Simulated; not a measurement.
# Ru2Zn6, PBE: a self-consistent calculation at fixed positions

Program: an electronic-structure code (development build), plane waves with its own PAW datasets. The cell is strained, with displaced atoms. It was generated, and needn't be a real material.

## Input

Lengths are in Å, energies in eV and positions fractional. Keys for the starting density, mixing and convergence are left out.

```yaml
crystal:
  lattice:
    - [0.003533, 3.856573, -0.04815]
    - [3.82183, 0.003533, -0.025106]
    - [1.964475, 2.029388, -7.921423]
  atoms:
    - { symbol: Ru, position: [0.152085, 0.118754, 0.765539] }
    - { symbol: Ru, position: [0.930665, 0.872173, 0.2254] }
    - { symbol: Zn, position: [0.485633, 0.982711, 0.004305] }
    - { symbol: Zn, position: [0.992068, 0.492194, 0.008858] }
    - { symbol: Zn, position: [0.773176, 0.260573, 0.498419] }
    - { symbol: Zn, position: [0.24232, 0.764876, 0.516259] }
    - { symbol: Zn, position: [0.653818, 0.620712, 0.737252] }
    - { symbol: Zn, position: [0.40125, 0.34354, 0.267237] }
kpoints:
  mp_grid: { grid: [5, 5, 3], shift: [0.5, 0.0, 0.0] }
magnetization:
  spin_polarized: true
scf:
  occupations: { method: gaussian, width: 0.1394 }
hamiltonian:
  pseudopotentials: { kind: paw }
  xc: pbe
basis:
  ecutwfc: 420
```

## Result

- Free energy: -31672.1746 eV per cell, -3959.0218 eV per atom (its zero depends on the PAW datasets)
- Energy extrapolated to zero smearing: -31672.1543 eV per cell
- Valence electrons: 104
- k-points at the start of the run: 38
- Spin: collinear, with every site's spin moment under 0.01 μB

Electrons near each atom are the smooth valence density's integral over a sphere (radii in Å: Ru 1.40, Zn 1.40). The spheres may overlap, only waves up to 11 Å⁻¹ are summed, and the values aren't ionic charges.

| Atom | Electrons |
|---|---|
| Ru 1 | 15.06 |
| Ru 2 | 15.12 |
| Zn 3 | 11.56 |
| Zn 4 | 11.55 |
| Zn 5 | 11.41 |
| Zn 6 | 11.45 |
| Zn 7 | 11.45 |
| Zn 8 | 11.41 |

Long-wave Fourier components of the smooth valence density, as the integral over the cell of the density times exp(-iG·r), in electrons:

| h k l | d, Å | Re | Im |
|---|---|---|---|
| 0 0 1 | 7.882 | 1.63 | 0.24 |
| 0 0 2 | 3.941 | -3.71 | -4.14 |
| 1 0 1 | 3.767 | 3.82 | -2.23 |
| 0 1 1 | 3.725 | 3.60 | 0.73 |
| 1 0 0 | 3.724 | 5.93 | -2.76 |
| 0 1 0 | 3.703 | 4.60 | -0.35 |
| 1 0 2 | 3.147 | 2.15 | -1.28 |
| 0 1 2 | 3.110 | 5.14 | 0.86 |
| 1 0 -1 | 3.072 | 0.31 | 0.85 |
| 0 1 -1 | 3.072 | 2.69 | 2.03 |
| 1 1 1 | 2.716 | 1.48 | -3.67 |
| 1 -1 0 | 2.712 | 0.14 | -9.79 |
| 0 0 3 | 2.627 | -1.67 | -0.54 |
| 1 1 2 | 2.590 | 0.67 | -4.71 |

This state isn't known to be the ground state.
